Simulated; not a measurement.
# MgAl, PBE: a self-consistent calculation at fixed positions

Program: an electronic-structure code (development build), plane waves with its own PAW datasets. The system is an isolated atom, molecule or cluster in a periodic box.

## Input

Lengths are in Å, energies in eV and positions fractional. Keys for the starting density, mixing and convergence are left out.

```yaml
crystal:
  lattice:
    - [8.674565, 0.0, 0.0]
    - [0.0, 6.028705, 0.0]
    - [0.0, 0.0, 9.871361]
  atoms:
    - { symbol: Mg, position: [0.572097, 0.118428, 0.756846] }
    - { symbol: Al, position: [0.789102, 0.123087, 0.474893] }
kpoints:
  mp_grid: { grid: [1, 1, 1], shift: [0.0, 0.0, 0.0] }
magnetization:
  spin_polarized: false
scf:
  occupations: { method: fermi_dirac }
  lower_state_search: "off"
hamiltonian:
  pseudopotentials: { kind: paw }
  xc: pbe
basis:
  ecutwfc: 420
```

## Result

- Free energy: -2457.0504 eV per cell, -1228.5252 eV per atom (its zero depends on the PAW datasets)
- Energy extrapolated to zero smearing: -2456.9350 eV per cell
- Valence electrons: 13
- k-points at the start of the run: 1
- Spin: not polarised

Electrons near each atom are the smooth valence density's integral over a sphere (radii in Å: Mg 1.40, Al 1.40). The spheres may overlap, only waves up to 11 Å⁻¹ are summed, and the values aren't ionic charges.

| Atom | Electrons |
|---|---|
| Mg 1 | 8.67 |
| Al 2 | 1.54 |

Long-wave Fourier components of the smooth valence density, as its integral over the cell times exp(-iG·r), in electrons:

| h k l | d, Å | Re | Im |
|---|---|---|---|
| 0 0 1 | 9.871 | -2.02 | 9.07 |
| 1 0 0 | 8.675 | -7.84 | 6.38 |
| 1 0 1 | 6.516 | -4.44 | -9.87 |
| 1 0 -1 | 6.516 | 2.82 | 6.40 |
| 0 1 0 | 6.029 | 7.88 | -7.33 |
| 0 1 1 | 5.145 | 4.63 | 6.96 |
| 0 1 -1 | 5.145 | -6.47 | -5.12 |
| 1 1 0 | 4.950 | -1.70 | 8.66 |
| 1 -1 0 | 4.950 | -8.85 | -1.02 |
| 0 0 2 | 4.936 | -7.03 | 1.12 |
| 1 1 1 | 4.425 | -8.73 | -3.53 |
| 1 1 -1 | 4.425 | 6.23 | 2.72 |
| 1 -1 1 | 4.425 | 2.86 | -8.94 |
| 1 -1 -1 | 4.425 | -2.13 | 6.46 |

This state isn't known to be the ground state.
